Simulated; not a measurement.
# Na6O5Pb, PBEsol: a self-consistent calculation at fixed positions

Program: an electronic-structure code (development build), plane waves with its own PAW datasets. The cell is strained, with displaced atoms. It was generated, and needn't be a real material.

## Input

Lengths are in Å, energies in eV and positions fractional. Keys for the starting density, mixing and convergence are left out.

```yaml
crystal:
  lattice:
    - [0.059178, 0.162642, 5.667014]
    - [3.946436, -3.698696, 2.761605]
    - [3.858126, 3.669565, -2.679353]
  atoms:
    - { symbol: Na, position: [0.281815, 0.00281, 0.588757] }
    - { symbol: Na, position: [0.284827, 0.404956, 0.001688] }
    - { symbol: Na, position: [0.700922, 0.997785, 0.415137] }
    - { symbol: Na, position: [0.701626, 0.591528, 0.004195] }
    - { symbol: O, position: [0.003064, 0.272845, 0.283934] }
    - { symbol: O, position: [0.269284, 0.735412, 0.270558] }
    - { symbol: O, position: [0.011833, 0.719852, 0.730397] }
    - { symbol: O, position: [0.741475, 0.262701, 0.734422] }
    - { symbol: O, position: [0.429449, 0.003635, 0.988018] }
    - { symbol: Na, position: [0.747832, 0.493783, 0.493988] }
    - { symbol: Na, position: [0.256165, 0.509476, 0.493662] }
    - { symbol: Pb, position: [0.057797, 0.00359, 0.002609] }
kpoints:
  mp_grid: { grid: [4, 4, 4], shift: [0.5, 0.0, 0.5] }
magnetization:
  spin_polarized: false
scf:
  occupations: { method: fermi_dirac, width: 0.0111 }
  lower_state_search: "off"
hamiltonian:
  pseudopotentials: { kind: paw }
  xc: pbesol
basis:
  ecutwfc: 420
```

## Result

- Free energy: -23416.1686 eV per cell, -1951.3474 eV per atom (its zero depends on the PAW datasets)
- Energy extrapolated to zero smearing: -23416.1686 eV per cell
- Valence electrons: 98
- k-points at the start of the run: 32
- Spin: not polarised

Electrons near each atom are the smooth valence density's integral over a sphere (radii in Å: Na 1.40, O 0.95, Pb 1.40). The spheres may overlap, only waves up to 11 Å⁻¹ are summed, and the values aren't ionic charges.

| Atom | Electrons |
|---|---|
| Na 1 | 8.60 |
| Na 2 | 8.52 |
| Na 3 | 8.46 |
| Na 4 | 8.46 |
| O 5 | 5.62 |
| O 6 | 5.66 |
| O 7 | 5.60 |
| O 8 | 5.65 |
| O 9 | 5.62 |
| Na 10 | 8.64 |
| Na 11 | 8.64 |
| Pb 12 | 12.41 |

Long-wave Fourier components of the smooth valence density, as the integral over the cell of the density times exp(-iG·r), in electrons:

| h k l | d, Å | Re | Im |
|---|---|---|---|
| 0 1 0 | 5.438 | 0.70 | -0.44 |
| 0 0 1 | 5.392 | -0.03 | -0.35 |
| 1 0 0 | 4.655 | 6.56 | -6.92 |
| 1 1 0 | 4.628 | 6.13 | -6.90 |
| 1 0 -1 | 4.535 | 5.20 | -6.19 |
| 1 1 -1 | 4.399 | 3.93 | -5.72 |
| 0 1 1 | 3.901 | 5.16 | 0.71 |
| 0 1 -1 | 3.761 | 4.23 | -1.29 |
| 1 1 1 | 3.008 | -2.75 | -4.22 |
| 1 0 1 | 2.982 | -0.91 | -4.10 |
| 1 -1 -1 | 2.972 | -0.10 | -3.65 |
| 1 -1 0 | 2.972 | -1.45 | -3.87 |
| 1 2 0 | 2.951 | -1.91 | -4.07 |
| 1 0 -2 | 2.888 | -1.38 | -3.43 |

This state isn't known to be the ground state.
